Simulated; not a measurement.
# Gd3Ag3Ge3, PBE: a self-consistent calculation at fixed positions

Program: an electronic-structure code (development build), plane waves with its own PAW datasets. The cell matches entry 1509361 of the Crystallography Open Database, at 1.024 times its volume per atom.

## Input

Lengths are in Å, energies in eV and positions fractional. Keys for the starting density, mixing and convergence are left out.

```yaml
crystal:
  lattice:
    - [7.222331, 0.0, 0.0]
    - [-3.611165, 6.254724, 0.0]
    - [0.0, 0.0, 4.267741]
  atoms:
    - { symbol: Gd, position: [0.41674, 0.0, 0.0] }
    - { symbol: Gd, position: [0.58326, 0.58326, 0.0] }
    - { symbol: Gd, position: [0.0, 0.41674, 0.0] }
    - { symbol: Ag, position: [0.75131, 0.0, 0.5] }
    - { symbol: Ag, position: [0.24869, 0.24869, 0.5] }
    - { symbol: Ag, position: [0.0, 0.75131, 0.5] }
    - { symbol: Ge, position: [0.6667, 0.3333, 0.5] }
    - { symbol: Ge, position: [0.3333, 0.6667, 0.5] }
    - { symbol: Ge, position: [0.0, 0.0, 0.0] }
kpoints:
  mp_grid: { grid: [3, 3, 4], shift: [0.0, 0.0, 0.0] }
magnetization:
  spin_polarized: false
scf:
  occupations: { method: fermi_dirac }
  lower_state_search: "off"
hamiltonian:
  pseudopotentials: { kind: paw }
  xc: pbe
basis:
  ecutwfc: 420
```

## Result

- Free energy: -63637.6725 eV per cell, -7070.8525 eV per atom (its zero depends on the PAW datasets)
- Energy extrapolated to zero smearing: -63636.3851 eV per cell
- Valence electrons: 153
- k-points at the start of the run: 12
- Spin: not polarised

Electrons near each atom are the smooth valence density's integral over a sphere (radii in Å: Gd 1.40, Ag 1.40, Ge 1.40). The spheres may overlap, only waves up to 11 Å⁻¹ are summed, and the values aren't ionic charges.

| Atom | Electrons |
|---|---|
| Gd 1 | 15.85 |
| Gd 2 | 15.85 |
| Gd 3 | 15.85 |
| Ag 4 | 18.06 |
| Ag 5 | 18.06 |
| Ag 6 | 18.06 |
| Ge 7 | 13.09 |
| Ge 8 | 13.09 |
| Ge 9 | 12.98 |

Long-wave Fourier components of the smooth valence density, as its integral over the cell times exp(-iG·r), in electrons:

| h k l | d, Å | Re | Im |
|---|---|---|---|
| 0 1 0 | 6.255 | 6.02 | 0.00 |
| 1 0 0 | 6.255 | 6.02 | 0.00 |
| 1 -1 0 | 6.255 | 6.01 | 0.00 |
| 0 0 1 | 4.268 | -17.4 | 0.00 |
| 1 1 0 | 3.611 | 3.29 | 5.58 |
| 1 -2 0 | 3.611 | 3.29 | 5.58 |
| 2 -1 0 | 3.611 | 3.29 | -5.58 |
| 0 1 1 | 3.525 | -1.81 | 0.00 |
| 0 1 -1 | 3.525 | -1.81 | 0.00 |
| 1 0 1 | 3.525 | -1.81 | 0.00 |
| 1 0 -1 | 3.525 | -1.81 | 0.00 |
| 1 -1 1 | 3.525 | -1.80 | 0.00 |
| 1 -1 -1 | 3.525 | -1.80 | 0.00 |
| 0 2 0 | 3.127 | 8.66 | 0.00 |

This state isn't known to be the ground state.
